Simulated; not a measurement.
# Co2O6Ni, RPBE: a self-consistent calculation at fixed positions

Program: an electronic-structure code (development build), plane waves with its own PAW datasets. The cell is a known structure type with other elements put in, at an estimated volume. It was generated, and needn't be a real material.

## Input

Lengths are in Å, energies in eV and positions fractional. Keys for the starting density, mixing and convergence are left out.

```yaml
crystal:
  lattice:
    - [0.0, 3.323447, 0.0]
    - [4.402951, -1.661724, 0.0]
    - [2.369119, 0.0, -5.93224]
  atoms:
    - { symbol: Co, position: [0.80514, 0.61028, 0.6564], spin: 3.0 }
    - { symbol: Co, position: [0.19486, 0.38972, 0.3436], spin: -3.0 }
    - { symbol: O, position: [0.9607, 0.9214, 0.7236], spin: 0.0 }
    - { symbol: O, position: [0.0393, 0.0786, 0.2764], spin: 0.0 }
    - { symbol: Ni, position: [0.0, 0.0, 0.0], spin: 2.0 }
    - { symbol: O, position: [0.693, 0.386, 0.4348], spin: 0.0 }
    - { symbol: O, position: [0.307, 0.614, 0.5652], spin: 0.0 }
    - { symbol: O, position: [0.6517, 0.3034, 0.8867], spin: 0.0 }
    - { symbol: O, position: [0.3483, 0.6966, 0.1133], spin: 0.0 }
kpoints:
  mp_grid: { grid: [6, 5, 3], shift: [0.0, 0.0, 0.5] }
magnetization:
  spin_polarized: true
scf:
  occupations: { method: fermi_dirac, width: 0.0112 }
hamiltonian:
  pseudopotentials: { kind: paw }
  xc: rpbe
basis:
  ecutwfc: 420
```

## Result

- Free energy: -19510.9788 eV per cell, -2167.8865 eV per atom (its zero depends on the PAW datasets)
- Energy extrapolated to zero smearing: -19510.9776 eV per cell
- Valence electrons: 88
- k-points at the start of the run: 46
- Spin: collinear
- Total spin moment of the cell: about -0.1 μB

Electrons near each atom are the smooth valence density's integral over a sphere (radii in Å: Co 1.39, O 0.95, Ni 1.38). The spheres may overlap, only waves up to 11 Å⁻¹ are summed, and the values aren't ionic charges. The spin moments are the program's own, from other spheres that don't overlap.

| Atom | Electrons | Spin moment, μB |
|---|---|---|
| Co 1 | 19.81 | 0.32 |
| Co 2 | 19.80 | -0.62 |
| O 3 | 5.76 | 0.17 |
| O 4 | 5.76 | -0.19 |
| Ni 5 | 17.85 | 0.36 |
| O 6 | 5.76 | -0.05 |
| O 7 | 5.76 | 0.02 |
| O 8 | 5.75 | 0.02 |
| O 9 | 5.74 | -0.08 |

Long-wave Fourier components of the smooth valence density, as its integral over the cell times exp(-iG·r), in electrons:

| h k l | d, Å | Re | Im |
|---|---|---|---|
| 0 0 1 | 5.932 | -4.22 | 0.00 |
| 0 1 1 | 4.165 | 14.1 | -0.01 |
| 0 1 0 | 4.089 | -8.50 | 0.00 |
| 1 -1 0 | 3.079 | 22.4 | -0.01 |
| 1 0 0 | 3.079 | 22.4 | 0.01 |
| 0 1 2 | 2.984 | 36.7 | 0.00 |
| 0 0 2 | 2.966 | 2.87 | 0.00 |
| 1 0 1 | 2.904 | -16.1 | 0.00 |
| 1 -1 -1 | 2.904 | -16.1 | 0.00 |
| 0 1 -1 | 2.901 | 40.0 | 0.00 |
| 1 0 -1 | 2.589 | 27.1 | 0.00 |
| 1 -1 1 | 2.589 | 27.1 | 0.00 |
| 1 0 2 | 2.303 | 8.36 | 0.00 |
| 1 -1 -2 | 2.303 | 8.36 | 0.00 |

This state isn't known to be the ground state.
